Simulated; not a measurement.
# PrS, PBE: a self-consistent calculation at fixed positions

Program: an electronic-structure code (development build), plane waves with its own PAW datasets. The cell is a known structure type with other elements put in, then strained and with its atoms displaced. It was generated, and needn't be a real material.

## Input

Lengths are in Å, energies in eV and positions fractional. Keys for the starting density, mixing and convergence are left out.

```yaml
crystal:
  lattice:
    - [-0.007862, 2.934473, 2.977929]
    - [2.798919, 0.077147, 2.89292]
    - [2.817267, 2.867812, 0.058799]
  atoms:
    - { symbol: Pr, position: [0.014555, 0.005817, 0.983237] }
    - { symbol: S, position: [0.493304, 0.517102, 0.502954] }
kpoints:
  mp_grid: { grid: [5, 6, 6], shift: [0.0, 0.5, 0.0] }
magnetization:
  spin_polarized: false
scf:
  occupations: { method: fermi_dirac }
  lower_state_search: "off"
hamiltonian:
  pseudopotentials: { kind: paw }
  xc: pbe
basis:
  ecutwfc: 420
```

## Result

- Free energy: -7840.3652 eV per cell, -3920.1826 eV per atom (its zero depends on the PAW datasets)
- Energy extrapolated to zero smearing: -7840.1636 eV per cell
- Valence electrons: 19
- k-points at the start of the run: 90
- Spin: not polarised

Electrons near each atom are the smooth valence density's integral over a sphere (radii in Å: Pr 1.40, S 1.32). The spheres may overlap, only waves up to 11 Å⁻¹ are summed, and the values aren't ionic charges.

| Atom | Electrons |
|---|---|
| Pr 1 | 10.47 |
| S 2 | 5.46 |

Long-wave Fourier components of the smooth valence density, as its integral over the cell times exp(-iG·r), in electrons:

| h k l | d, Å | Re | Im |
|---|---|---|---|
| 1 0 0 | 3.361 | 3.31 | -0.74 |
| 1 1 1 | 3.349 | 3.33 | 0.12 |
| 0 0 1 | 3.261 | 3.20 | 0.72 |
| 0 1 0 | 3.233 | 3.22 | 0.10 |
| 1 1 0 | 2.903 | 7.81 | -0.85 |
| 1 0 1 | 2.860 | 7.64 | 0.13 |
| 0 1 1 | 2.812 | 7.37 | 0.05 |
| 2 1 1 | 2.090 | 3.73 | -0.35 |
| 1 0 -1 | 2.029 | 3.35 | -0.44 |
| 1 2 1 | 2.010 | 3.27 | -0.31 |
| 1 1 2 | 2.009 | 3.26 | 0.11 |
| 1 -1 0 | 2.001 | 3.22 | -0.01 |
| 0 1 -1 | 1.988 | 3.15 | -0.41 |
| 2 1 0 | 1.772 | 1.20 | -0.35 |

This state isn't known to be the ground state.
